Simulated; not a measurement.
# CsF6Nb, r2SCAN: a self-consistent calculation at fixed positions

Program: an electronic-structure code (development build), plane waves with its own PAW datasets. The cell is strained, with displaced atoms. It was generated, and needn't be a real material.

## Input

Lengths are in Å, energies in eV and positions fractional. Keys for the starting density, mixing and convergence are left out.

```yaml
crystal:
  lattice:
    - [3.951078, 2.328798, 2.858593]
    - [-3.874939, 2.279728, 2.78948]
    - [-0.004426, -4.569384, 2.791368]
  atoms:
    - { symbol: Cs, position: [0.998076, 0.992718, 0.000749] }
    - { symbol: F, position: [0.207135, 0.578435, 0.305031] }
    - { symbol: F, position: [0.316166, 0.200612, 0.5843] }
    - { symbol: F, position: [0.577025, 0.303035, 0.205705] }
    - { symbol: F, position: [0.800396, 0.406747, 0.693499] }
    - { symbol: F, position: [0.679028, 0.790648, 0.413893] }
    - { symbol: F, position: [0.419273, 0.698458, 0.783069] }
    - { symbol: Nb, position: [0.494435, 0.500474, 0.501544] }
kpoints:
  mp_grid: { grid: [4, 4, 4], shift: [0.5, 0.5, 0.0] }
magnetization:
  spin_polarized: false
scf:
  occupations: { method: methfessel_paxton, width: 0.211 }
  lower_state_search: "off"
hamiltonian:
  pseudopotentials: { kind: paw }
  xc: r2scan
basis:
  ecutwfc: 500
```

## Result

- Free energy: -15117.9857 eV per cell, -1889.7482 eV per atom (its zero depends on the PAW datasets)
- Energy extrapolated to zero smearing: -15117.9857 eV per cell
- Valence electrons: 64
- k-points at the start of the run: 32
- Spin: not polarised

Electrons near each atom are the smooth valence density's integral over a sphere (radii in Å: Cs 1.40, F 0.96, Nb 1.40). The spheres may overlap, only waves up to 11 Å⁻¹ are summed, and the values aren't ionic charges.

| Atom | Electrons |
|---|---|
| Cs 1 | 6.68 |
| F 2 | 6.77 |
| F 3 | 6.76 |
| F 4 | 6.75 |
| F 5 | 6.73 |
| F 6 | 6.76 |
| F 7 | 6.78 |
| Nb 8 | 12.31 |

Long-wave Fourier components of the smooth valence density, as the integral over the cell of the density times exp(-iG·r), in electrons:

| h k l | d, Å | Re | Im |
|---|---|---|---|
| 1 0 0 | 5.364 | -16.9 | -0.53 |
| 0 0 1 | 5.305 | -16.3 | 0.09 |
| 0 1 0 | 5.251 | -15.5 | -0.16 |
| 1 0 -1 | 3.975 | 13.2 | 0.31 |
| 0 1 -1 | 3.933 | 11.8 | -0.41 |
| 1 -1 0 | 3.912 | 10.9 | 0.59 |
| 1 1 0 | 3.611 | 11.6 | 0.10 |
| 1 0 1 | 3.597 | 12.6 | 0.82 |
| 0 1 1 | 3.559 | 12.0 | 0.27 |
| 1 1 -1 | 3.193 | -9.78 | 0.28 |
| 1 -1 1 | 3.151 | -8.33 | -1.56 |
| 1 -1 -1 | 3.147 | -8.52 | -0.10 |
| 1 1 1 | 2.813 | 22.4 | 1.01 |
| 2 0 0 | 2.682 | -1.57 | 0.81 |

This state isn't known to be the ground state.
